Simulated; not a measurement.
# Si2UOs2, PBE with spin-orbit coupling: a self-consistent calculation at fixed positions

Program: an electronic-structure code (development build), plane waves with its own PAW datasets. The cell matches entry 1537976 of the Crystallography Open Database, at 1.037 times its volume per atom.

## Input

Lengths are in Å, energies in eV and positions fractional. Keys for the starting density, mixing and convergence are left out.

```yaml
crystal:
  lattice:
    - [0.0, 4.17146, 0.0]
    - [4.17146, 0.0, 0.0]
    - [2.08573, 2.08573, -4.882797]
  atoms:
    - { symbol: Si, position: [0.375, 0.375, 0.25] }
    - { symbol: Si, position: [0.625, 0.625, 0.75] }
    - { symbol: U, position: [0.0, 0.0, 0.0] }
    - { symbol: Os, position: [0.75, 0.25, 0.5] }
    - { symbol: Os, position: [0.25, 0.75, 0.5] }
kpoints:
  mp_grid: { grid: [5, 5, 4], shift: [0.0, 0.0, 0.0] }
magnetization:
  noncollinear: true
  spin_orbit: true
scf:
  occupations: { method: fermi_dirac }
hamiltonian:
  pseudopotentials: { kind: paw_fr }
  xc: pbe
basis:
  ecutwfc: 420
```

## Result

- Free energy: -38277.5725 eV per cell, -7655.5145 eV per atom (its zero depends on the PAW datasets)
- Energy extrapolated to zero smearing: -38277.4762 eV per cell
- Valence electrons: 54
- k-points at the start of the run: 33
- Spin: spinor wavefunctions, with every site's spin moment under 0.01 μB

Electrons near each atom are the smooth valence density's integral over a sphere (radii in Å: Si 1.40, U 1.40, Os 1.40). The spheres may overlap, only waves up to 11 Å⁻¹ are summed, and the values aren't ionic charges.

| Atom | Electrons |
|---|---|
| Si 1 | 4.08 |
| Si 2 | 4.08 |
| U 3 | 10.77 |
| Os 4 | 15.10 |
| Os 5 | 15.10 |

Long-wave Fourier components of the smooth valence density, as the integral over the cell of the density times exp(-iG·r), in electrons:

| h k l | d, Å | Re | Im |
|---|---|---|---|
| 0 0 1 | 4.883 | -16.1 | 0.00 |
| 0 1 0 | 3.836 | 5.01 | 0.00 |
| 0 1 1 | 3.836 | 5.01 | 0.00 |
| 1 0 0 | 3.836 | 5.01 | 0.00 |
| 1 0 1 | 3.836 | 5.01 | 0.00 |
| 1 1 1 | 2.950 | -10.6 | 0.00 |
| 1 -1 0 | 2.950 | -10.6 | 0.00 |
| 0 1 2 | 2.566 | 4.90 | 0.00 |
| 0 1 -1 | 2.566 | 4.90 | 0.00 |
| 1 0 2 | 2.566 | 4.90 | 0.00 |
| 1 0 -1 | 2.566 | 4.90 | 0.00 |
| 1 1 0 | 2.525 | 18.6 | 0.00 |
| 1 1 2 | 2.525 | 18.6 | 0.00 |
| 1 -1 1 | 2.525 | 18.6 | 0.00 |

A later search on this cell and these settings reached a state 4.6 meV per atom lower, so the state above isn't the ground state. An open f shell has many self-consistent states, and a run often ends in a higher one.
